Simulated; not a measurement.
# Ge2Mn6P2, a composed functional: a self-consistent calculation at fixed positions

Program: an electronic-structure code (development build), plane waves with its own PAW datasets. The cell is a slab in vacuum. It was generated, and needn't be a real material.

## Input

Lengths are in Å, energies in eV and positions fractional. Keys for the starting density, mixing and convergence are left out.

```yaml
crystal:
  lattice:
    - [5.656965, 0.0, 0.0]
    - [-2.758278, 5.026564, 0.0]
    - [0.0, 0.0, 20.64515685]
  atoms:
    - { symbol: Ge, position: [0.408359, 0.464596, 0.5880166] }
    - { symbol: Ge, position: [0.127302, 0.857274, 0.47049436] }
    - { symbol: Mn, position: [0.56114, 0.276863, 0.46102395] }
    - { symbol: Mn, position: [0.867194, 0.521023, 0.57243412] }
    - { symbol: Mn, position: [0.94724, 0.048347, 0.58828116] }
    - { symbol: Mn, position: [0.649706, 0.795362, 0.47964341] }
    - { symbol: P, position: [0.757293, 0.159913, 0.52754947] }
    - { symbol: P, position: [0.45062, 0.511789, 0.41171884] }
    - { symbol: Mn, position: [0.106222, 0.334466, 0.47140397] }
    - { symbol: Mn, position: [0.424532, 0.974828, 0.58027205] }
kpoints:
  mp_grid: { grid: [4, 4, 1], shift: [0.5, 0.5, 0.0] }
magnetization:
  spin_polarized: false
scf:
  occupations: { method: fermi_dirac }
  lower_state_search: "off"
hamiltonian:
  pseudopotentials: { kind: paw }
  xc: { exchange: r2scan, correlation: pbesol }
efield:
  axis: 3
  dipole_correction: true
basis:
  ecutwfc: 500
```

## Result

- Free energy: -33572.6109 eV per cell, -3357.2611 eV per atom (its zero depends on the PAW datasets)
- Energy extrapolated to zero smearing: -33572.3105 eV per cell
- Valence electrons: 128
- k-points at the start of the run: 8
- Spin: not polarised

Electrons near each atom are the smooth valence density's integral over a sphere (radii in Å: Ge 1.40, Mn 1.40, P 1.39). The spheres may overlap, only waves up to 11 Å⁻¹ are summed, and the values aren't ionic charges.

| Atom | Electrons |
|---|---|
| Ge 1 | 12.82 |
| Ge 2 | 12.82 |
| Mn 3 | 15.06 |
| Mn 4 | 14.55 |
| Mn 5 | 14.71 |
| Mn 6 | 15.00 |
| P 7 | 7.02 |
| P 8 | 5.39 |
| Mn 9 | 14.83 |
| Mn 10 | 14.59 |

Long-wave Fourier components of the smooth valence density, as its integral over the cell times exp(-iG·r), in electrons:

| h k l | d, Å | Re | Im |
|---|---|---|---|
| 0 0 1 | 20.645 | -117 | 16.4 |
| 0 0 2 | 10.323 | 88.2 | -25.6 |
| 0 0 3 | 6.882 | -50.4 | 23.6 |
| 0 0 4 | 5.161 | 14.2 | -10.2 |
| 0 1 0 | 5.027 | 1.35 | -7.72 |
| 1 0 0 | 4.959 | -4.95 | 2.57 |
| 1 -1 0 | 4.901 | 7.73 | -0.95 |
| 0 1 1 | 4.884 | -0.92 | 9.55 |
| 0 1 -1 | 4.884 | -2.09 | 3.99 |
| 1 0 1 | 4.822 | 2.28 | -1.16 |
| 1 0 -1 | 4.822 | 5.82 | -4.38 |
| 1 -1 1 | 4.768 | -7.19 | 0.76 |
| 1 -1 -1 | 4.768 | -5.44 | 1.42 |
| 0 1 2 | 4.519 | 1.26 | -8.54 |

This state isn't known to be the ground state.
